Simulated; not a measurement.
# BaTiO3, HSE06: a self-consistent calculation at fixed positions

Program: an electronic-structure code (development build), plane waves with its own PAW datasets. The cell matches entry 9014645 of the Crystallography Open Database, at 1.019 times its volume per atom.

## Input

Lengths are in Å, energies in eV and positions fractional. Keys for the starting density, mixing and convergence are left out.

```yaml
crystal:
  lattice:
    - [-4.01030162, 0.0, 0.0]
    - [0.0, -2.85455393, 2.86285527]
    - [0.0, 2.85455393, 2.86285527]
  atoms:
    - { symbol: Ba, position: [0.0, 0.0, 0.0] }
    - { symbol: Ti, position: [0.5, 0.5124, 0.5124], spin: 1.0 }
    - { symbol: O, position: [0.0, 0.4874, 0.4874] }
    - { symbol: O, position: [0.5, 0.99184, 0.50524] }
    - { symbol: O, position: [0.5, 0.50524, 0.99184] }
kpoints:
  mp_grid: { grid: [3, 3, 3], shift: [0, 0, 0] }
magnetization:
  spin_polarized: true
scf:
  occupations: { method: fermi_dirac, width: 0.0779 }
hamiltonian:
  pseudopotentials: { kind: paw }
  xc: hse06
basis:
  ecutwfc: 420
```

## Result

The hybrid ran on the mesh above. Its free energy and density were then corrected to a 5×5×5 mesh, by adding the change that a PBE run showed between the two meshes.

- Free energy: -10163.4237 eV per cell, -2032.6847 eV per atom (its zero depends on the PAW datasets)
- Valence electrons: 40
- k-points at the start of the run: 8
- Spin: collinear, with every site's spin moment under 0.01 μB

Electrons near each atom are the smooth valence density's integral over a sphere (radii in Å: Ba 1.40, Ti 1.40, O 0.95). The spheres may overlap, only waves up to 11 Å⁻¹ are summed, and the values aren't ionic charges.

| Atom | Electrons |
|---|---|
| Ba 1 | 7.42 |
| Ti 2 | 11.53 |
| O 3 | 5.73 |
| O 4 | 5.73 |
| O 5 | 5.73 |

Long-wave Fourier components of the smooth valence density, as its integral over the cell times exp(-iG·r), in electrons:

| h k l | d, Å | Re | Im |
|---|---|---|---|
| 0 0 1 | 4.043 | -8.44 | 0.71 |
| 0 1 0 | 4.043 | -8.44 | 0.71 |
| 1 0 0 | 4.010 | -8.47 | 0.00 |
| 0 1 1 | 2.863 | 5.39 | -0.56 |
| 0 1 -1 | 2.855 | 5.53 | 0.00 |
| 1 0 1 | 2.847 | 5.47 | -1.27 |
| 1 0 -1 | 2.847 | 5.47 | 1.27 |
| 1 1 0 | 2.847 | 5.47 | -1.27 |
| 1 -1 0 | 2.847 | 5.47 | 1.27 |
| 1 1 1 | 2.330 | 7.27 | 1.62 |
| 1 -1 -1 | 2.330 | 7.27 | -1.62 |
| 1 1 -1 | 2.326 | 7.20 | 0.00 |
| 1 -1 1 | 2.326 | 7.20 | 0.00 |
| 0 0 2 | 2.021 | 14.9 | -0.12 |

This state isn't known to be the ground state. A hybrid can settle in a wrong state on a partly filled d or f shell, so these values are doubtful.
